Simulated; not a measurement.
# F6CuSn, r2SCAN: a self-consistent calculation at fixed positions

Program: an electronic-structure code (development build), plane waves with its own PAW datasets. The cell matches entry 1537437 of the Crystallography Open Database, at 1.024 times its volume per atom.

## Input

Lengths are in Å, energies in eV and positions fractional. Keys for the starting density, mixing and convergence are left out.

```yaml
crystal:
  lattice:
    - [2.58514183, 1.49252886, 4.64284417]
    - [-2.58514183, 1.49252886, 4.64284417]
    - [0.0, -2.9850678, 4.64284417]
  atoms:
    - { symbol: F, position: [0.421, 0.809, 0.019], spin: 0.0 }
    - { symbol: F, position: [0.019, 0.421, 0.809], spin: 0.0 }
    - { symbol: F, position: [0.809, 0.019, 0.421], spin: 0.0 }
    - { symbol: F, position: [0.579, 0.191, 0.981], spin: 0.0 }
    - { symbol: F, position: [0.981, 0.579, 0.191], spin: 0.0 }
    - { symbol: F, position: [0.191, 0.981, 0.579], spin: 0.0 }
    - { symbol: Cu, position: [0.5, 0.5, 0.5], spin: 1.0 }
    - { symbol: Sn, position: [0.0, 0.0, 0.0], spin: 0.0 }
kpoints:
  mp_grid: { grid: [4, 4, 4], shift: [0.5, 0.5, 0.5] }
magnetization:
  spin_polarized: true
scf:
  occupations: { method: fermi_dirac }
hamiltonian:
  pseudopotentials: { kind: paw }
  xc: r2scan
basis:
  ecutwfc: 500
```

## Result

- Free energy: -17527.6333 eV per cell, -2190.9542 eV per atom (its zero depends on the PAW datasets)
- Energy extrapolated to zero smearing: -17527.5646 eV per cell
- Valence electrons: 75
- k-points at the start of the run: 12
- Spin: collinear
- Total spin moment of the cell: about 1.0 μB

Electrons near each atom are the smooth valence density's integral over a sphere (radii in Å: F 0.96, Cu 1.40, Sn 1.40). The spheres may overlap, only waves up to 11 Å⁻¹ are summed, and the values aren't ionic charges. The spin moments are the program's own, from other spheres that don't overlap.

| Atom | Electrons | Spin moment, μB |
|---|---|---|
| F 1 | 6.71 | 0.04 |
| F 2 | 6.71 | 0.04 |
| F 3 | 6.71 | 0.04 |
| F 4 | 6.71 | 0.04 |
| F 5 | 6.71 | 0.04 |
| F 6 | 6.71 | 0.04 |
| Cu 7 | 17.50 | 0.74 |
| Sn 8 | 12.86 | 0.00 |

Long-wave Fourier components of the smooth valence density, as its integral over the cell times exp(-iG·r), in electrons:

| h k l | d, Å | Re | Im |
|---|---|---|---|
| 1 1 1 | 4.643 | -5.75 | 0.00 |
| 0 1 0 | 4.263 | -0.09 | 0.00 |
| 0 0 1 | 4.263 | -0.09 | 0.00 |
| 1 0 0 | 4.263 | -0.09 | 0.00 |
| 0 1 1 | 3.766 | 20.7 | 0.00 |
| 1 1 0 | 3.766 | 20.7 | 0.00 |
| 1 0 1 | 3.766 | 20.7 | 0.00 |
| 1 1 2 | 2.749 | 24.8 | 0.00 |
| 1 2 1 | 2.749 | 24.8 | 0.00 |
| 2 1 1 | 2.749 | 24.8 | 0.00 |
| 0 1 -1 | 2.585 | 7.16 | 0.00 |
| 1 0 -1 | 2.585 | 7.16 | 0.00 |
| 1 -1 0 | 2.585 | 7.16 | 0.00 |
| 1 2 2 | 2.365 | -10.8 | 0.00 |

A later search on this cell and these settings reached a state 1.4 meV per atom lower, so the state above isn't the ground state.
